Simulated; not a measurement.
# TeCu2Sr2O6, PBE: a self-consistent calculation at fixed positions

Program: an electronic-structure code (development build), plane waves with its own PAW datasets. The cell is a known structure type with other elements put in, then strained and with its atoms displaced. It was generated, and needn't be a real material.

## Input

Lengths are in Å, energies in eV and positions fractional. Keys for the starting density, mixing and convergence are left out.

```yaml
crystal:
  lattice:
    - [2.994981, 4.513995, -0.008284]
    - [3.018485, -4.529455, 0.029228]
    - [2.499468, 0.017027, -5.714555]
  atoms:
    - { symbol: Te, position: [0.04286, 0.009986, 0.016575] }
    - { symbol: Cu, position: [0.65172, 0.306057, 0.032008] }
    - { symbol: Cu, position: [0.350362, 0.694452, 0.987196] }
    - { symbol: Sr, position: [0.156147, 0.818439, 0.513195] }
    - { symbol: Sr, position: [0.829064, 0.164863, 0.508951] }
    - { symbol: O, position: [0.343328, 0.046162, 0.757614] }
    - { symbol: O, position: [0.00199, 0.641532, 0.202427] }
    - { symbol: O, position: [0.621377, 0.993134, 0.238947] }
    - { symbol: O, position: [0.016952, 0.332821, 0.80305] }
    - { symbol: O, position: [0.766172, 0.758076, 0.825254] }
    - { symbol: O, position: [0.25847, 0.239056, 0.16241] }
kpoints:
  mp_grid: { grid: [4, 4, 3], shift: [0.0, 0.5, 0.5] }
magnetization:
  spin_polarized: false
scf:
  occupations: { method: fermi_dirac }
  lower_state_search: "off"
hamiltonian:
  pseudopotentials: { kind: paw }
  xc: pbe
basis:
  ecutwfc: 420
```

## Result

- Free energy: -30722.3157 eV per cell, -2792.9378 eV per atom (its zero depends on the PAW datasets)
- Energy extrapolated to zero smearing: -30722.2240 eV per cell
- Valence electrons: 110
- k-points at the start of the run: 24
- Spin: not polarised

Electrons near each atom are the smooth valence density's integral over a sphere (radii in Å: Te 1.40, Cu 1.40, Sr 1.40, O 0.95). The spheres may overlap, only waves up to 11 Å⁻¹ are summed, and the values aren't ionic charges.

| Atom | Electrons |
|---|---|
| Te 1 | 14.71 |
| Cu 2 | 18.97 |
| Cu 3 | 18.66 |
| Sr 4 | 8.25 |
| Sr 5 | 8.19 |
| O 6 | 5.74 |
| O 7 | 5.72 |
| O 8 | 5.67 |
| O 9 | 5.67 |
| O 10 | 5.61 |
| O 11 | 5.76 |

Long-wave Fourier components of the smooth valence density, as its integral over the cell times exp(-iG·r), in electrons:

| h k l | d, Å | Re | Im |
|---|---|---|---|
| 0 0 1 | 5.723 | 42.0 | -2.16 |
| 0 1 0 | 4.727 | 12.3 | -2.09 |
| 1 0 0 | 4.694 | 3.40 | -4.13 |
| 1 -1 0 | 4.522 | -14.2 | -3.62 |
| 0 1 1 | 4.453 | -10.3 | -1.17 |
| 1 0 1 | 4.453 | -8.66 | -2.03 |
| 1 -1 1 | 3.562 | -2.02 | 1.16 |
| 1 -1 -1 | 3.534 | 5.12 | -4.82 |
| 0 1 -1 | 3.160 | -2.67 | -1.38 |
| 1 0 -1 | 3.140 | -13.1 | -5.06 |
| 1 1 1 | 2.994 | 33.1 | -5.96 |
| 1 0 2 | 2.929 | -5.34 | -1.93 |
| 0 1 2 | 2.922 | -11.7 | -0.11 |
| 0 0 2 | 2.861 | 23.9 | -6.63 |

This state isn't known to be the ground state.
